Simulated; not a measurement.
# Tl4Ti4P4S19, a composed functional: a self-consistent calculation at fixed positions

Program: an electronic-structure code (development build), plane waves with its own PAW datasets. The cell is a crystal's, with a point defect. It was generated, and needn't be a real material.

## Input

Lengths are in Å, energies in eV and positions fractional. Keys for the starting density, mixing and convergence are left out.

```yaml
crystal:
  lattice:
    - [12.504547, -0.007606, 0.016657]
    - [-0.241829, 7.03728, -0.005977]
    - [-1.188226, -2.56868, 8.572249]
  atoms:
    - { symbol: Tl, position: [0.137768, 0.31825, 0.551106] }
    - { symbol: Tl, position: [0.637845, 0.309538, 0.547766] }
    - { symbol: Tl, position: [0.363319, 0.678192, 0.451598] }
    - { symbol: Tl, position: [0.860661, 0.680474, 0.451426] }
    - { symbol: Ti, position: [0.250911, 0.276629, 0.005505] }
    - { symbol: Ti, position: [0.751987, 0.274065, 0.994212] }
    - { symbol: Ti, position: [0.247008, 0.725899, 0.9975] }
    - { symbol: Ti, position: [0.746331, 0.723073, 0.99674] }
    - { symbol: P, position: [0.366256, 0.107552, 0.269891] }
    - { symbol: P, position: [0.854286, 0.099467, 0.268639] }
    - { symbol: P, position: [0.139538, 0.901365, 0.732502] }
    - { symbol: P, position: [0.639754, 0.890072, 0.732573] }
    - { symbol: S, position: [0.203515, 0.0572, 0.177768] }
    - { symbol: S, position: [0.698645, 0.061351, 0.172222] }
    - { symbol: S, position: [0.305229, 0.941976, 0.829314] }
    - { symbol: S, position: [0.803705, 0.943541, 0.823129] }
    - { symbol: S, position: [0.169792, 0.541772, 0.137672] }
    - { symbol: S, position: [0.667473, 0.542377, 0.133752] }
    - { symbol: S, position: [0.339209, 0.451018, 0.865739] }
    - { symbol: S, position: [0.837009, 0.454657, 0.866379] }
    - { symbol: S, position: [0.422177, 0.307132, 0.180108] }
    - { symbol: S, position: [0.924623, 0.305597, 0.175102] }
    - { symbol: S, position: [0.078456, 0.68878, 0.826897] }
    - { symbol: S, position: [0.576228, 0.6933, 0.822412] }
    - { symbol: S, position: [0.078991, 0.166809, 0.828913] }
    - { symbol: S, position: [0.577147, 0.162269, 0.829098] }
    - { symbol: S, position: [0.421838, 0.833402, 0.174576] }
    - { symbol: S, position: [0.916496, 0.837946, 0.170791] }
    - { symbol: S, position: [0.386623, 0.189429, 0.505122] }
    - { symbol: S, position: [0.886713, 0.181314, 0.507203] }
    - { symbol: S, position: [0.611494, 0.818002, 0.50016] }
kpoints:
  mp_grid: { grid: [2, 3, 2], shift: [0.0, 0.5, 0.5] }
magnetization:
  spin_polarized: false
scf:
  occupations: { method: fermi_dirac }
  lower_state_search: "off"
hamiltonian:
  pseudopotentials: { kind: paw }
  xc:
    exchange: { pbe: { weight: 1.0, kappa: 0.592, mu: 0.2329 } }
    correlation: lda
basis:
  ecutwfc: 420
```

## Result

- Free energy: -76866.0399 eV per cell, -2479.5497 eV per atom (its zero depends on the PAW datasets)
- Energy extrapolated to zero smearing: -76866.0118 eV per cell
- Valence electrons: 234
- k-points at the start of the run: 6
- Spin: not polarised

Electrons near each atom are the smooth valence density's integral over a sphere (radii in Å: Tl 1.40, Ti 1.40, P 1.39, S 1.32). The spheres may overlap, only waves up to 11 Å⁻¹ are summed, and the values aren't ionic charges.

| Atom | Electrons |
|---|---|
| Tl 1 | 11.13 |
| Tl 2 | 11.15 |
| Tl 3 | 11.14 |
| Tl 4 | 11.12 |
| Ti 5 | 11.08 |
| Ti 6 | 11.09 |
| Ti 7 | 11.03 |
| Ti 8 | 11.07 |
| P 9 | 5.76 |
| P 10 | 5.66 |
| P 11 | 5.11 |
| P 12 | 5.71 |
| S 13 | 5.52 |
| S 14 | 5.57 |
| S 15 | 5.46 |
| S 16 | 5.49 |
| S 17 | 5.41 |
| S 18 | 5.39 |
| S 19 | 5.34 |
| S 20 | 5.39 |
| S 21 | 5.60 |
| S 22 | 5.43 |
| S 23 | 5.46 |
| S 24 | 5.56 |
| S 25 | 5.49 |
| S 26 | 5.45 |
| S 27 | 5.47 |
| S 28 | 5.51 |
| S 29 | 5.45 |
| S 30 | 5.41 |
| S 31 | 5.47 |

Long-wave Fourier components of the smooth valence density, as its integral over the cell times exp(-iG·r), in electrons:

| h k l | d, Å | Re | Im |
|---|---|---|---|
| 1 0 0 | 12.363 | -5.26 | 3.92 |
| 0 0 1 | 8.572 | 25.2 | 0.79 |
| 1 0 -1 | 7.581 | 4.99 | -4.10 |
| 0 1 0 | 6.739 | -3.65 | -5.63 |
| 1 0 1 | 6.607 | 3.50 | -2.80 |
| 0 1 -1 | 6.242 | 1.30 | 4.45 |
| 2 0 0 | 6.182 | -52.2 | 5.52 |
| 1 -1 0 | 6.113 | 1.38 | 5.71 |
| 1 1 0 | 5.739 | -4.80 | -1.25 |
| 1 1 -1 | 5.657 | 3.62 | 0.79 |
| 1 -1 1 | 5.492 | -1.79 | -5.34 |
| 2 0 -1 | 5.402 | -69.4 | -5.42 |
| 2 -1 0 | 4.736 | 17.5 | 2.01 |
| 2 0 1 | 4.699 | -7.94 | -3.77 |

This state isn't known to be the ground state.
